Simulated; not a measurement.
# Sr4Sn2S8, r2SCAN: a self-consistent calculation at fixed positions

Program: an electronic-structure code (development build), plane waves with its own PAW datasets. The cell is a slab in vacuum. It was generated, and needn't be a real material.

## Input

Lengths are in Å, energies in eV and positions fractional. Keys for the starting density, mixing and convergence are left out.

```yaml
crystal:
  lattice:
    - [11.877402, 0.0, 0.0]
    - [-1.262756, -6.255541, 0.0]
    - [0.0, 0.0, 20.48024163]
  atoms:
    - { symbol: Sr, position: [0.226326, 0.02044, 0.58487441] }
    - { symbol: Sr, position: [0.596443, 0.136906, 0.45823266] }
    - { symbol: Sr, position: [0.312464, 0.425721, 0.4346116] }
    - { symbol: Sr, position: [0.848393, 0.777282, 0.46179755] }
    - { symbol: Sn, position: [0.483444, 0.708538, 0.5829487] }
    - { symbol: Sn, position: [0.963183, 0.279695, 0.572272] }
    - { symbol: S, position: [0.110741, 0.047032, 0.42511408] }
    - { symbol: S, position: [0.161241, 0.462757, 0.57002594] }
    - { symbol: S, position: [0.676814, 0.910329, 0.58184439] }
    - { symbol: S, position: [0.600428, 0.60898, 0.41503417] }
    - { symbol: S, position: [0.46323, 0.339551, 0.56585417] }
    - { symbol: S, position: [0.851646, 0.304696, 0.47187747] }
    - { symbol: S, position: [0.381537, 0.84963, 0.49131164] }
    - { symbol: S, position: [0.98321, 0.911319, 0.58496583] }
kpoints:
  mp_grid: { grid: [2, 3, 1], shift: [0.5, 0.0, 0.0] }
magnetization:
  spin_polarized: false
scf:
  occupations: { method: fermi_dirac }
  lower_state_search: "off"
hamiltonian:
  pseudopotentials: { kind: paw }
  xc: r2scan
efield:
  axis: 3
  dipole_correction: true
basis:
  ecutwfc: 500
```

## Result

- Free energy: -33558.0931 eV per cell, -2397.0066 eV per atom (its zero depends on the PAW datasets)
- Energy extrapolated to zero smearing: -33557.8984 eV per cell
- Valence electrons: 116
- k-points at the start of the run: 3
- Spin: not polarised

Electrons near each atom are the smooth valence density's integral over a sphere (radii in Å: Sr 1.40, Sn 1.40, S 1.32). The spheres may overlap, only waves up to 11 Å⁻¹ are summed, and the values aren't ionic charges.

| Atom | Electrons |
|---|---|
| Sr 1 | 7.97 |
| Sr 2 | 7.97 |
| Sr 3 | 7.93 |
| Sr 4 | 7.93 |
| Sn 5 | 12.26 |
| Sn 6 | 12.19 |
| S 7 | 5.08 |
| S 8 | 5.26 |
| S 9 | 5.21 |
| S 10 | 5.17 |
| S 11 | 5.32 |
| S 12 | 5.28 |
| S 13 | 5.35 |
| S 14 | 5.30 |

Long-wave Fourier components of the smooth valence density, as the integral over the cell of the density times exp(-iG·r), in electrons:

| h k l | d, Å | Re | Im |
|---|---|---|---|
| 0 0 1 | 20.480 | -104 | 12.9 |
| 1 0 0 | 11.643 | -5.05 | -2.98 |
| 0 0 2 | 10.240 | 71.4 | -20.5 |
| 1 0 1 | 10.121 | 8.43 | 4.41 |
| 1 0 -1 | 10.121 | 0.56 | -0.50 |
| 1 0 2 | 7.689 | -9.95 | -3.47 |
| 1 0 -2 | 7.689 | 3.77 | 4.95 |
| 0 0 3 | 6.827 | -30.5 | 20.0 |
| 0 1 0 | 6.255 | 5.06 | -1.81 |
| 1 -1 0 | 6.030 | 11.8 | 19.5 |
| 0 1 1 | 5.983 | -5.71 | 5.72 |
| 0 1 -1 | 5.983 | -3.29 | -1.28 |
| 1 0 3 | 5.889 | 9.60 | 0.79 |
| 1 0 -3 | 5.889 | -6.80 | -9.02 |

This state isn't known to be the ground state.
